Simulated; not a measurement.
# Ge2Al2Y, a composed functional: a self-consistent calculation at fixed positions

Program: an electronic-structure code (development build), plane waves with its own PAW datasets. The cell is a known structure type with other elements put in, at an estimated volume. It was generated, and needn't be a real material.

## Input

Lengths are in Å, energies in eV and positions fractional. Keys for the starting density, mixing and convergence are left out.

```yaml
crystal:
  lattice:
    - [4.279233, 0.0, 0.0]
    - [-2.139617, 3.705928, 0.0]
    - [0.0, 0.0, 6.713143]
  atoms:
    - { symbol: Ge, position: [0.3333, 0.6667, 0.2599] }
    - { symbol: Ge, position: [0.6667, 0.3333, 0.7401] }
    - { symbol: Al, position: [0.3333, 0.6667, 0.6444] }
    - { symbol: Al, position: [0.6667, 0.3333, 0.3556] }
    - { symbol: "Y", position: [0.0, 0.0, 0.0] }
kpoints:
  mp_grid: { grid: [5, 5, 3], shift: [0.0, 0.0, 0.5] }
magnetization:
  spin_polarized: false
scf:
  occupations: { method: fermi_dirac }
  lower_state_search: "off"
hamiltonian:
  pseudopotentials: { kind: paw }
  xc: { exchange: r2scan, correlation: pbe }
basis:
  ecutwfc: 500
```

## Result

- Free energy: -13547.4664 eV per cell, -2709.4933 eV per atom (its zero depends on the PAW datasets)
- Energy extrapolated to zero smearing: -13547.4478 eV per cell
- Valence electrons: 45
- k-points at the start of the run: 24
- Spin: not polarised

Electrons near each atom are the smooth valence density's integral over a sphere (radii in Å: Ge 1.40, Al 1.40, Y 1.40). The spheres may overlap, only waves up to 11 Å⁻¹ are summed, and the values aren't ionic charges.

| Atom | Electrons |
|---|---|
| Ge 1 | 13.26 |
| Ge 2 | 13.26 |
| Al 3 | 2.12 |
| Al 4 | 2.12 |
| Y 5 | 8.80 |

Long-wave Fourier components of the smooth valence density, as its integral over the cell times exp(-iG·r), in electrons:

| h k l | d, Å | Re | Im |
|---|---|---|---|
| 0 0 1 | 6.713 | 4.87 | 0.00 |
| 1 0 0 | 3.706 | -5.41 | 0.00 |
| 0 1 0 | 3.706 | -5.41 | 0.00 |
| 1 -1 0 | 3.706 | -5.42 | 0.00 |
| 0 0 2 | 3.357 | -15.1 | 0.00 |
| 1 0 1 | 3.244 | -10.1 | 0.00 |
| 1 0 -1 | 3.244 | 23.4 | 0.00 |
| 0 1 1 | 3.244 | 23.4 | 0.00 |
| 0 1 -1 | 3.244 | -10.1 | 0.00 |
| 1 -1 1 | 3.244 | 23.4 | 0.00 |
| 1 -1 -1 | 3.244 | -10.1 | 0.00 |
| 0 1 2 | 2.488 | 10.9 | 0.00 |
| 0 1 -2 | 2.488 | 14.3 | 0.00 |
| 1 0 2 | 2.488 | 14.3 | 0.00 |

This state isn't known to be the ground state.
